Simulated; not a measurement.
# GdI4, CAM-B3LYP: a self-consistent calculation at fixed positions

Program: an electronic-structure code (development build), plane waves with its own PAW datasets. The system is an isolated atom, molecule or cluster in a periodic box.

## Input

Lengths are in Å, energies in eV and positions fractional. Keys for the starting density, mixing and convergence are left out.

```yaml
crystal:
  lattice:
    - [12.205703, 0.0, 0.0]
    - [0.0, 12.205703, 0.0]
    - [0.0, 0.0, 12.205703]
  atoms:
    - { symbol: Gd, position: [0.5, 0.5, 0.5], spin: 7 }
    - { symbol: I, position: [0.657319966, 0.657319966, 0.657319966] }
    - { symbol: I, position: [0.657319966, 0.342680034, 0.342680034] }
    - { symbol: I, position: [0.342680034, 0.657319966, 0.342680034] }
    - { symbol: I, position: [0.342680034, 0.342680034, 0.657319966] }
kpoints:
  mp_grid: { grid: [1, 1, 1], shift: [0, 0, 0] }
magnetization:
  spin_polarized: true
scf:
  occupations: { method: gaussian, width: 0.0233 }
hamiltonian:
  pseudopotentials: { kind: paw }
  xc: cam_b3lyp
basis:
  ecutwfc: 420
```

## Result

- Free energy: -39504.0894 eV per cell, -7900.8179 eV per atom (its zero depends on the PAW datasets)
- Energy extrapolated to zero smearing: -39504.0894 eV per cell
- Valence electrons: 86
- k-points at the start of the run: 1
- Spin: collinear
- Total spin moment of the cell: about 6.0 μB

Electrons near each atom are the smooth valence density's integral over a sphere (radii in Å: Gd 1.40, I 1.40). The spheres may overlap, only waves up to 11 Å⁻¹ are summed, and the values aren't ionic charges. The spin moments are the program's own, from other spheres that don't overlap.

| Atom | Electrons | Spin moment, μB |
|---|---|---|
| Gd 1 | 15.25 | 7.10 |
| I 2 | 14.99 | -0.30 |
| I 3 | 14.99 | -0.30 |
| I 4 | 14.99 | -0.30 |
| I 5 | 15.05 | -0.04 |

Long-wave Fourier components of the smooth valence density, as its integral over the cell times exp(-iG·r), in electrons:

| h k l | d, Å | Re | Im |
|---|---|---|---|
| 0 0 1 | 12.206 | -53.0 | 0.14 |
| 0 1 0 | 12.206 | -53.0 | -0.14 |
| 1 0 0 | 12.206 | -53.0 | -0.14 |
| 0 1 1 | 8.631 | 35.3 | 0.00 |
| 0 1 -1 | 8.631 | 35.1 | 0.17 |
| 1 0 1 | 8.631 | 35.3 | 0.00 |
| 1 0 -1 | 8.631 | 35.1 | 0.17 |
| 1 1 0 | 8.631 | 35.1 | 0.17 |
| 1 -1 0 | 8.631 | 35.3 | 0.00 |
| 1 1 1 | 7.047 | -25.6 | -35.7 |
| 1 1 -1 | 7.047 | -25.2 | 35.4 |
| 1 -1 1 | 7.047 | -25.6 | 35.7 |
| 1 -1 -1 | 7.047 | -25.6 | -35.7 |
| 0 0 2 | 6.103 | -8.43 | -0.07 |

This state isn't known to be the ground state.
